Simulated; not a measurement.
# HoSi, r2SCAN: a self-consistent calculation at fixed positions

Program: an electronic-structure code (development build), plane waves with its own PAW datasets. The cell is a known structure type with other elements put in, then strained and with its atoms displaced. It was generated, and needn't be a real material.

## Input

Lengths are in Å, energies in eV and positions fractional. Keys for the starting density, mixing and convergence are left out.

```yaml
crystal:
  lattice:
    - [-0.005241, 2.85879, 2.853835]
    - [2.837092, -0.001264, 2.849858]
    - [2.837862, 2.855583, -0.002034]
  atoms:
    - { symbol: Ho, position: [0.008111, 0.013003, 0.988111], spin: 4.0 }
    - { symbol: Si, position: [0.499981, 0.498296, 0.509434] }
kpoints:
  mp_grid: { grid: [6, 6, 6], shift: [0.5, 0.5, 0.0] }
magnetization:
  spin_polarized: true
scf:
  occupations: { method: fermi_dirac }
hamiltonian:
  pseudopotentials: { kind: paw }
  xc: r2scan
basis:
  ecutwfc: 500
```

## Result

- Free energy: -11971.9674 eV per cell, -5985.9837 eV per atom (its zero depends on the PAW datasets)
- Energy extrapolated to zero smearing: -11971.9434 eV per cell
- Valence electrons: 25
- k-points at the start of the run: 108
- Spin: collinear
- Total spin moment of the cell: about 4.1 μB

Electrons near each atom are the smooth valence density's integral over a sphere (radii in Å: Ho 1.40, Si 1.40). The spheres may overlap, only waves up to 11 Å⁻¹ are summed, and the values aren't ionic charges. The spin moments are the program's own, from other spheres that don't overlap.

| Atom | Electrons | Spin moment, μB |
|---|---|---|
| Ho 1 | 18.83 | 4.01 |
| Si 2 | 3.34 | -0.01 |

Long-wave Fourier components of the smooth valence density, as its integral over the cell times exp(-iG·r), in electrons:

| h k l | d, Å | Re | Im |
|---|---|---|---|
| 1 0 0 | 3.296 | 12.8 | -0.73 |
| 0 0 1 | 3.291 | 12.8 | 1.16 |
| 0 1 0 | 3.290 | 12.8 | -1.18 |
| 1 1 1 | 3.288 | 12.8 | -0.76 |
| 1 0 1 | 2.858 | 13.8 | 0.24 |
| 1 1 0 | 2.853 | 13.7 | -1.68 |
| 0 1 1 | 2.840 | 13.7 | -0.14 |
| 2 1 1 | 2.020 | 9.33 | -1.02 |
| 0 1 -1 | 2.018 | 9.27 | -1.45 |
| 1 -1 0 | 2.016 | 9.35 | 0.29 |
| 1 0 -1 | 2.015 | 9.27 | -1.17 |
| 1 1 2 | 2.013 | 9.34 | 0.15 |
| 1 2 1 | 2.011 | 9.24 | -1.30 |
| 2 0 1 | 1.724 | 7.74 | -0.22 |

This state isn't known to be the ground state. An open f shell has many self-consistent states, and a run often ends in a higher one.
